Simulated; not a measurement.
# ScSb, PBE: a self-consistent calculation at fixed positions

Program: an electronic-structure code (development build), plane waves with its own PAW datasets. The cell is a known structure type with other elements put in, then strained and with its atoms displaced. It was generated, and needn't be a real material.

## Input

Lengths are in Å, energies in eV and positions fractional. Keys for the starting density, mixing and convergence are left out.

```yaml
crystal:
  lattice:
    - [-0.031332, 2.997652, 3.037728]
    - [2.996377, -0.024018, 3.030414]
    - [2.977228, 2.971189, -0.004869]
  atoms:
    - { symbol: Sc, position: [0.9924, 0.003168, 0.030235] }
    - { symbol: Sb, position: [0.476784, 0.49101, 0.554954] }
kpoints:
  mp_grid: { grid: [5, 5, 5], shift: [0.0, 0.0, 0.0] }
magnetization:
  spin_polarized: false
scf:
  occupations: { method: tetrahedron }
  lower_state_search: "off"
hamiltonian:
  pseudopotentials: { kind: paw }
  xc: pbe
basis:
  ecutwfc: 420
```

## Result

- Free energy: -8622.1024 eV per cell, -4311.0512 eV per atom (its zero depends on the PAW datasets)
- Valence electrons: 26
- k-points at the start of the run: 63
- Spin: not polarised

Electrons near each atom are the smooth valence density's integral over a sphere (radii in Å: Sc 1.40, Sb 1.40). The spheres may overlap, only waves up to 11 Å⁻¹ are summed, and the values aren't ionic charges.

| Atom | Electrons |
|---|---|
| Sc 1 | 9.38 |
| Sb 2 | 13.26 |

Long-wave Fourier components of the smooth valence density, as the integral over the cell of the density times exp(-iG·r), in electrons:

| h k l | d, Å | Re | Im |
|---|---|---|---|
| 1 0 0 | 3.503 | -2.91 | -1.14 |
| 0 1 0 | 3.491 | -2.99 | -0.71 |
| 0 0 1 | 3.462 | -2.51 | 2.07 |
| 1 1 1 | 3.454 | -2.96 | 0.29 |
| 1 1 0 | 3.037 | 15.1 | 1.98 |
| 0 1 1 | 3.002 | 14.6 | -3.84 |
| 1 0 1 | 2.996 | 14.9 | -2.64 |
| 1 0 -1 | 2.139 | 9.90 | 4.02 |
| 1 -1 0 | 2.139 | 10.7 | 0.86 |
| 2 1 1 | 2.134 | 10.7 | -0.49 |
| 0 1 -1 | 2.132 | 10.2 | 3.20 |
| 1 2 1 | 2.131 | 10.6 | -1.35 |
| 1 1 2 | 2.103 | 9.56 | -4.40 |
| 2 1 0 | 1.832 | -1.26 | -1.49 |

This state isn't known to be the ground state.
